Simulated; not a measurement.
# Rb2F6Sn, PBE: a self-consistent calculation at fixed positions

Program: an electronic-structure code (development build), plane waves with its own PAW datasets. The cell is a known structure type with other elements put in, at an estimated volume. It was generated, and needn't be a real material.

## Input

Lengths are in Å, energies in eV and positions fractional. Keys for the starting density, mixing and convergence are left out.

```yaml
crystal:
  lattice:
    - [5.987114, 0.0, 0.0]
    - [-2.993557, 5.184995, 0.0]
    - [0.0, 0.0, 4.927539]
  atoms:
    - { symbol: Rb, position: [0.3333, 0.6667, 0.695] }
    - { symbol: Rb, position: [0.6667, 0.3333, 0.305] }
    - { symbol: F, position: [0.144, 0.856, 0.213] }
    - { symbol: F, position: [0.144, 0.288, 0.213] }
    - { symbol: F, position: [0.712, 0.856, 0.213] }
    - { symbol: F, position: [0.856, 0.144, 0.787] }
    - { symbol: F, position: [0.288, 0.144, 0.787] }
    - { symbol: F, position: [0.856, 0.712, 0.787] }
    - { symbol: Sn, position: [0.0, 0.0, 0.0] }
kpoints:
  mp_grid: { grid: [4, 4, 4], shift: [0.0, 0.0, 0.0] }
magnetization:
  spin_polarized: false
scf:
  occupations: { method: fermi_dirac }
  lower_state_search: "off"
hamiltonian:
  pseudopotentials: { kind: paw }
  xc: pbe
basis:
  ecutwfc: 420
```

## Result

- Free energy: -17414.6091 eV per cell, -1934.9566 eV per atom (its zero depends on the PAW datasets)
- Energy extrapolated to zero smearing: -17414.6091 eV per cell
- Valence electrons: 74
- k-points at the start of the run: 24
- Spin: not polarised

Electrons near each atom are the smooth valence density's integral over a sphere (radii in Å: Rb 1.40, F 0.96, Sn 1.40). The spheres may overlap, only waves up to 11 Å⁻¹ are summed, and the values aren't ionic charges.

| Atom | Electrons |
|---|---|
| Rb 1 | 7.45 |
| Rb 2 | 7.45 |
| F 3 | 6.82 |
| F 4 | 6.82 |
| F 5 | 6.82 |
| F 6 | 6.82 |
| F 7 | 6.82 |
| F 8 | 6.82 |
| Sn 9 | 14.63 |

Long-wave Fourier components of the smooth valence density, as its integral over the cell times exp(-iG·r), in electrons:

| h k l | d, Å | Re | Im |
|---|---|---|---|
| 1 0 0 | 5.185 | 17.5 | 0.00 |
| 0 1 0 | 5.185 | 17.5 | 0.00 |
| 1 -1 0 | 5.185 | 17.5 | 0.00 |
| 0 0 1 | 4.928 | 15.4 | 0.00 |
| 0 1 1 | 3.572 | 12.3 | 0.00 |
| 0 1 -1 | 3.572 | 14.8 | 0.00 |
| 1 0 1 | 3.572 | 14.8 | 0.00 |
| 1 0 -1 | 3.572 | 12.3 | 0.00 |
| 1 -1 1 | 3.572 | 12.3 | 0.00 |
| 1 -1 -1 | 3.572 | 14.8 | 0.00 |
| 1 1 0 | 2.994 | 7.30 | 0.00 |
| 1 -2 0 | 2.994 | 7.30 | 0.00 |
| 2 -1 0 | 2.994 | 7.30 | 0.00 |
| 2 0 0 | 2.592 | -10.0 | 0.00 |

This state isn't known to be the ground state.
